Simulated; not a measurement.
# I2As8O12K2F, a composed functional: a self-consistent calculation at fixed positions

Program: an electronic-structure code (development build), plane waves with its own PAW datasets. The cell is a crystal's, with a point defect. It was generated, and needn't be a real material. It carries a charge of +2 e.

## Input

Lengths are in Å, energies in eV and positions fractional. Keys for the starting density, mixing and convergence are left out.

```yaml
crystal:
  lattice:
    - [7.831501, 4.282635, 0.01764]
    - [-2.82427, 4.652896, -0.024832]
    - [0.036871, -0.028497, 9.335143]
  atoms:
    - { symbol: I, position: [0.997196, 0.996937, 0.002745] }
    - { symbol: I, position: [0.496384, 0.495299, 0.998546] }
    - { symbol: As, position: [0.166509, 0.50272, 0.217822] }
    - { symbol: As, position: [0.666006, 0.997855, 0.21372] }
    - { symbol: As, position: [0.328569, 0.996011, 0.212781] }
    - { symbol: As, position: [0.830531, 0.503666, 0.209204] }
    - { symbol: As, position: [0.167745, 0.50055, 0.788672] }
    - { symbol: As, position: [0.666926, 0.006231, 0.787079] }
    - { symbol: As, position: [0.333951, 0.99219, 0.784827] }
    - { symbol: As, position: [0.836153, 0.493336, 0.78697] }
    - { symbol: O, position: [0.250566, 0.755881, 0.3196] }
    - { symbol: O, position: [0.751297, 0.247505, 0.318044] }
    - { symbol: O, position: [0.249408, 0.250641, 0.319287] }
    - { symbol: O, position: [0.750927, 0.753286, 0.322897] }
    - { symbol: O, position: [0.001559, 0.503296, 0.319969] }
    - { symbol: O, position: [0.497687, 0.006161, 0.317603] }
    - { symbol: O, position: [0.001167, 0.495749, 0.679423] }
    - { symbol: O, position: [0.499456, 3.0e-05, 0.679102] }
    - { symbol: O, position: [0.251684, 0.250351, 0.678681] }
    - { symbol: O, position: [0.747038, 0.751425, 0.682706] }
    - { symbol: O, position: [0.250654, 0.752174, 0.674377] }
    - { symbol: O, position: [0.748339, 0.250254, 0.679492] }
    - { symbol: K, position: [0.000204, 0.997536, 0.499606] }
    - { symbol: K, position: [0.499653, 0.499436, 0.498079] }
    - { symbol: F, position: [0.254126, 0.74292, 0.008973] }
kpoints:
  mp_grid: { grid: [2, 4, 2], shift: [0.0, 0.5, 0.0] }
magnetization:
  spin_polarized: false
scf:
  occupations: { method: gaussian, width: 0.04 }
  lower_state_search: "off"
hamiltonian:
  pseudopotentials: { kind: paw }
  xc:
    exchange: { pbe: { weight: 1.0, kappa: 0.584, mu: 0.1507 } }
    correlation: pbe
total_charge: 2
basis:
  ecutwfc: 420
```

## Result

- Free energy: -64025.9881 eV per cell, -2561.0395 eV per atom (its zero depends on the PAW datasets)
- Energy extrapolated to zero smearing: -64025.9855 eV per cell
- Valence electrons: 249
- k-points at the start of the run: 8
- Spin: not polarised

Electrons near each atom are the smooth valence density's integral over a sphere (radii in Å: I 1.40, As 1.40, O 0.95, K 1.40, F 0.96). The spheres may overlap, only waves up to 11 Å⁻¹ are summed, and the values aren't ionic charges.

| Atom | Electrons |
|---|---|
| I 1 | 14.91 |
| I 2 | 14.89 |
| As 3 | 15.02 |
| As 4 | 14.89 |
| As 5 | 14.98 |
| As 6 | 14.63 |
| As 7 | 14.70 |
| As 8 | 14.89 |
| As 9 | 14.91 |
| As 10 | 14.83 |
| O 11 | 5.75 |
| O 12 | 5.70 |
| O 13 | 5.65 |
| O 14 | 5.64 |
| O 15 | 5.74 |
| O 16 | 5.74 |
| O 17 | 5.74 |
| O 18 | 5.75 |
| O 19 | 5.62 |
| O 20 | 5.63 |
| O 21 | 5.69 |
| O 22 | 5.73 |
| K 23 | 7.77 |
| K 24 | 7.77 |
| F 25 | 6.59 |

Long-wave Fourier components of the smooth valence density, as the integral over the cell of the density times exp(-iG·r), in electrons:

| h k l | d, Å | Re | Im |
|---|---|---|---|
| 0 0 1 | 9.335 | 17.9 | -0.76 |
| 1 0 0 | 8.917 | -0.13 | -7.35 |
| 1 0 1 | 6.459 | -0.66 | -6.46 |
| 1 0 -1 | 6.436 | 0.70 | -5.23 |
| 0 1 0 | 5.437 | 0.23 | 6.77 |
| 1 -1 0 | 4.738 | -37.3 | 0.26 |
| 0 1 -1 | 4.717 | -2.23 | 6.63 |
| 0 1 1 | 4.680 | 0.96 | 5.61 |
| 0 0 2 | 4.667 | -80.6 | -0.96 |
| 1 1 0 | 4.552 | -21.8 | 1.14 |
| 2 0 0 | 4.458 | -36.5 | 1.09 |
| 1 -1 1 | 4.242 | 3.19 | -1.25 |
| 1 -1 -1 | 4.208 | 4.98 | 1.60 |
| 1 0 2 | 4.141 | -0.25 | -5.91 |

This state isn't known to be the ground state.
